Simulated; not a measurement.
# Sr2Cu3Se2O2, a composed functional: a self-consistent calculation at fixed positions

Program: an electronic-structure code (development build), plane waves with its own PAW datasets. The cell is a known structure type with other elements put in, then strained and with its atoms displaced. It was generated, and needn't be a real material.

## Input

Lengths are in Å, energies in eV and positions fractional. Keys for the starting density, mixing and convergence are left out.

```yaml
crystal:
  lattice:
    - [0.018039, 3.911593, -0.021092]
    - [4.013304, 0.018039, -0.079289]
    - [2.199912, 2.013825, -9.565784]
  atoms:
    - { symbol: Sr, position: [0.60042, 0.59268, 0.808995] }
    - { symbol: Sr, position: [0.432556, 0.42267, 0.185801] }
    - { symbol: Cu, position: [0.98004, 0.086138, 0.985818] }
    - { symbol: Se, position: [0.203149, 0.196124, 0.646932] }
    - { symbol: Se, position: [0.80555, 0.830344, 0.347397] }
    - { symbol: Cu, position: [0.254912, 0.813891, 0.476548] }
    - { symbol: Cu, position: [0.776347, 0.197294, 0.505827] }
    - { symbol: O, position: [0.997798, 0.476953, 0.00308] }
    - { symbol: O, position: [0.466569, 0.036156, 0.980863] }
kpoints:
  mp_grid: { grid: [5, 5, 2], shift: [0.5, 0.5, 0.0] }
magnetization:
  spin_polarized: false
scf:
  occupations: { method: fermi_dirac, width: 0.0455 }
  lower_state_search: "off"
hamiltonian:
  pseudopotentials: { kind: paw }
  xc:
    exchange: { pbe: { weight: 1.0, kappa: 0.69, mu: 0.1557 } }
    correlation: lyp
basis:
  ecutwfc: 420
```

## Result

- Free energy: -38798.2695 eV per cell, -4310.9188 eV per atom (its zero depends on the PAW datasets)
- Energy extrapolated to zero smearing: -38798.2564 eV per cell
- Valence electrons: 121
- k-points at the start of the run: 26
- Spin: not polarised

Electrons near each atom are the smooth valence density's integral over a sphere (radii in Å: Sr 1.40, Cu 1.40, Se 1.40, O 0.95). The spheres may overlap, only waves up to 11 Å⁻¹ are summed, and the values aren't ionic charges.

| Atom | Electrons |
|---|---|
| Sr 1 | 8.13 |
| Sr 2 | 8.08 |
| Cu 3 | 19.72 |
| Se 4 | 15.26 |
| Se 5 | 15.35 |
| Cu 6 | 18.85 |
| Cu 7 | 18.80 |
| O 8 | 5.78 |
| O 9 | 5.63 |

Long-wave Fourier components of the smooth valence density, as its integral over the cell times exp(-iG·r), in electrons:

| h k l | d, Å | Re | Im |
|---|---|---|---|
| 0 0 1 | 9.510 | -17.8 | 0.01 |
| 0 0 2 | 4.755 | 42.1 | 7.13 |
| 0 1 1 | 3.956 | 8.47 | -8.87 |
| 0 1 0 | 3.894 | 25.0 | -10.9 |
| 1 0 1 | 3.839 | 15.8 | 2.59 |
| 1 0 0 | 3.823 | 15.7 | 1.63 |
| 0 1 2 | 3.451 | -0.89 | -4.37 |
| 1 0 2 | 3.344 | 1.93 | 1.97 |
| 0 1 -1 | 3.331 | -22.6 | -7.90 |
| 1 0 -1 | 3.314 | -4.88 | 1.03 |
| 0 0 3 | 3.170 | 7.42 | 1.22 |
| 0 1 3 | 2.816 | 33.5 | -4.31 |
| 1 1 1 | 2.813 | 5.97 | -6.45 |
| 1 -1 0 | 2.788 | 6.41 | 9.73 |

This state isn't known to be the ground state.
